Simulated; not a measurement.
# O8P2Bi2, PBE: a self-consistent calculation at fixed positions

Program: an electronic-structure code (development build), plane waves with its own PAW datasets. The cell is a known structure type with other elements put in, then strained and with its atoms displaced. It was generated, and needn't be a real material.

## Input

Lengths are in Å, energies in eV and positions fractional. Keys for the starting density, mixing and convergence are left out.

```yaml
crystal:
  lattice:
    - [2.65672, 3.843964, 0.012916]
    - [2.908041, -4.01388, 0.008801]
    - [-0.027687, -0.003547, -6.7807]
  atoms:
    - { symbol: O, position: [0.720321, 0.756113, 0.747628] }
    - { symbol: O, position: [0.288575, 0.240707, 0.253707] }
    - { symbol: O, position: [0.774059, 0.723577, 0.254167] }
    - { symbol: O, position: [0.242291, 0.282812, 0.750269] }
    - { symbol: P, position: [0.356941, 0.637231, 0.757644] }
    - { symbol: P, position: [0.637209, 0.364786, 0.249515] }
    - { symbol: Bi, position: [0.00082, 0.996437, 0.000615] }
    - { symbol: Bi, position: [0.001841, 0.000233, 0.494589] }
    - { symbol: O, position: [0.242766, 0.753539, 0.937816] }
    - { symbol: O, position: [0.746211, 0.249246, 0.442335] }
    - { symbol: O, position: [0.750735, 0.247681, 0.062565] }
    - { symbol: O, position: [0.252834, 0.749171, 0.557725] }
kpoints:
  mp_grid: { grid: [4, 4, 3], shift: [0.5, 0.0, 0.0] }
magnetization:
  spin_polarized: false
scf:
  occupations: { method: fermi_dirac }
  lower_state_search: "off"
hamiltonian:
  pseudopotentials: { kind: paw }
  xc: pbe
basis:
  ecutwfc: 420
```

## Result

- Free energy: -30840.8225 eV per cell, -2570.0685 eV per atom (its zero depends on the PAW datasets)
- Energy extrapolated to zero smearing: -30840.8225 eV per cell
- Valence electrons: 88
- k-points at the start of the run: 24
- Spin: not polarised

Electrons near each atom are the smooth valence density's integral over a sphere (radii in Å: O 0.95, P 1.39, Bi 1.40). The spheres may overlap, only waves up to 11 Å⁻¹ are summed, and the values aren't ionic charges.

| Atom | Electrons |
|---|---|
| O 1 | 5.89 |
| O 2 | 5.97 |
| O 3 | 5.85 |
| O 4 | 5.83 |
| P 5 | 8.70 |
| P 6 | 8.86 |
| Bi 7 | 13.22 |
| Bi 8 | 13.18 |
| O 9 | 6.02 |
| O 10 | 5.94 |
| O 11 | 5.96 |
| O 12 | 5.92 |

Long-wave Fourier components of the smooth valence density, as its integral over the cell times exp(-iG·r), in electrons:

| h k l | d, Å | Re | Im |
|---|---|---|---|
| 0 0 1 | 6.780 | -0.34 | -0.47 |
| 0 1 0 | 4.674 | 16.7 | 0.24 |
| 1 0 0 | 4.407 | 16.5 | -0.20 |
| 1 -1 0 | 3.923 | 17.9 | -1.29 |
| 0 1 -1 | 3.859 | 11.3 | 0.86 |
| 0 1 1 | 3.838 | -11.0 | -0.46 |
| 1 0 -1 | 3.707 | -10.6 | 0.35 |
| 1 0 1 | 3.683 | 11.3 | -0.54 |
| 1 -1 -1 | 3.398 | 8.65 | -0.03 |
| 1 -1 1 | 3.394 | -8.97 | -0.45 |
| 0 0 2 | 3.390 | 8.65 | 1.00 |
| 1 1 0 | 2.778 | 17.2 | 1.04 |
| 0 1 -2 | 2.752 | 17.6 | -0.23 |
| 0 1 2 | 2.737 | 16.8 | 0.49 |

This state isn't known to be the ground state.
